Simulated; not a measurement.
# W2Sr4O12Fe2, PBE +U: a self-consistent calculation at fixed positions

Program: an electronic-structure code (development build), plane waves with its own PAW datasets. The cell is a known structure type with other elements put in, at an estimated volume. It was generated, and needn't be a real material.

## Input

Lengths are in Å, energies in eV and positions fractional. Keys for the starting density, mixing and convergence are left out.

```yaml
crystal:
  lattice:
    - [0.0, 3.94611902, 3.94611902]
    - [3.94611902, 0.0, 3.94611902]
    - [7.89223803, 7.89223803, 0.0]
  atoms:
    - { symbol: W, position: [0.0, 0.0, 0.0] }
    - { symbol: W, position: [0.0, 0.0, 0.5] }
    - { symbol: Sr, position: [0.25, 0.25, 0.125] }
    - { symbol: Sr, position: [0.25, 0.25, 0.625] }
    - { symbol: Sr, position: [0.75, 0.75, 0.375] }
    - { symbol: Sr, position: [0.75, 0.75, 0.875] }
    - { symbol: O, position: [0.75, 0.25, 0.125] }
    - { symbol: O, position: [0.75, 0.25, 0.625] }
    - { symbol: O, position: [0.25, 0.75, 0.125] }
    - { symbol: O, position: [0.25, 0.75, 0.625] }
    - { symbol: O, position: [0.25, 0.75, 0.375] }
    - { symbol: O, position: [0.25, 0.75, 0.875] }
    - { symbol: O, position: [0.75, 0.25, 0.375] }
    - { symbol: O, position: [0.75, 0.25, 0.875] }
    - { symbol: O, position: [0.25, 0.25, 0.375] }
    - { symbol: O, position: [0.25, 0.25, 0.875] }
    - { symbol: O, position: [0.75, 0.75, 0.125] }
    - { symbol: O, position: [0.75, 0.75, 0.625] }
    - { symbol: Fe, position: [0.5, 0.5, 0.25] }
    - { symbol: Fe, position: [0.5, 0.5, 0.75] }
kpoints:
  mp_grid: { grid: [4, 4, 2], shift: [0.0, 0.0, 0.0] }
magnetization:
  spin_polarized: true
scf:
  occupations: { method: fermi_dirac, width: 0.0438 }
hamiltonian:
  pseudopotentials: { kind: paw }
  xc: pbe
  hubbard:
    projectors: all-electron-ortho-atomic
    sites:
      - { species: Fe, l: d, u: 4.84, j: 0.75 }
      - { species: W, l: d, u: 4.61, j: 0.72 }
basis:
  ecutwfc: 420
```

## Result

- Free energy: -50721.2367 eV per cell, -2536.0618 eV per atom (its zero depends on the PAW datasets)
- Energy extrapolated to zero smearing: -50721.2367 eV per cell
- Valence electrons: 172
- k-points at the start of the run: 20 (the crystal's symmetry wasn't imposed)
- Spin: collinear, with every site's spin moment under 0.01 μB

Electrons near each atom are the smooth valence density's integral over a sphere (radii in Å: W 1.40, Sr 1.40, O 0.95, Fe 1.40). The spheres may overlap, only waves up to 11 Å⁻¹ are summed, and the values aren't ionic charges.

| Atom | Electrons |
|---|---|
| W 1 | 13.08 |
| W 2 | 13.08 |
| Sr 3 | 8.03 |
| Sr 4 | 8.03 |
| Sr 5 | 8.03 |
| Sr 6 | 8.03 |
| O 7 | 5.75 |
| O 8 | 5.75 |
| O 9 | 5.75 |
| O 10 | 5.75 |
| O 11 | 5.75 |
| O 12 | 5.75 |
| O 13 | 5.75 |
| O 14 | 5.75 |
| O 15 | 5.75 |
| O 16 | 5.75 |
| O 17 | 5.75 |
| O 18 | 5.75 |
| Fe 19 | 16.38 |
| Fe 20 | 16.38 |

Long-wave Fourier components of the smooth valence density, as its integral over the cell times exp(-iG·r), in electrons:

| h k l | d, Å | Re | Im |
|---|---|---|---|
| 0 1 0 | 4.557 | -6.99 | 0.00 |
| 1 0 0 | 4.557 | -6.99 | 0.00 |
| 1 1 2 | 4.557 | -6.98 | 0.00 |
| 0 0 2 | 4.557 | -7.00 | 0.00 |
| 1 1 0 | 3.946 | 40.2 | 0.00 |
| 0 1 2 | 3.946 | 40.2 | 0.00 |
| 1 0 2 | 3.946 | 40.2 | 0.00 |
| 1 2 2 | 2.790 | 34.5 | 0.00 |
| 1 -1 0 | 2.790 | 34.5 | 0.00 |
| 2 1 2 | 2.790 | 34.5 | 0.00 |
| 0 1 -2 | 2.790 | 34.5 | 0.00 |
| 1 0 -2 | 2.790 | 34.5 | 0.00 |
| 1 1 4 | 2.790 | 34.5 | 0.00 |
| 2 2 2 | 2.380 | -9.06 | 0.00 |

This state isn't known to be the ground state.
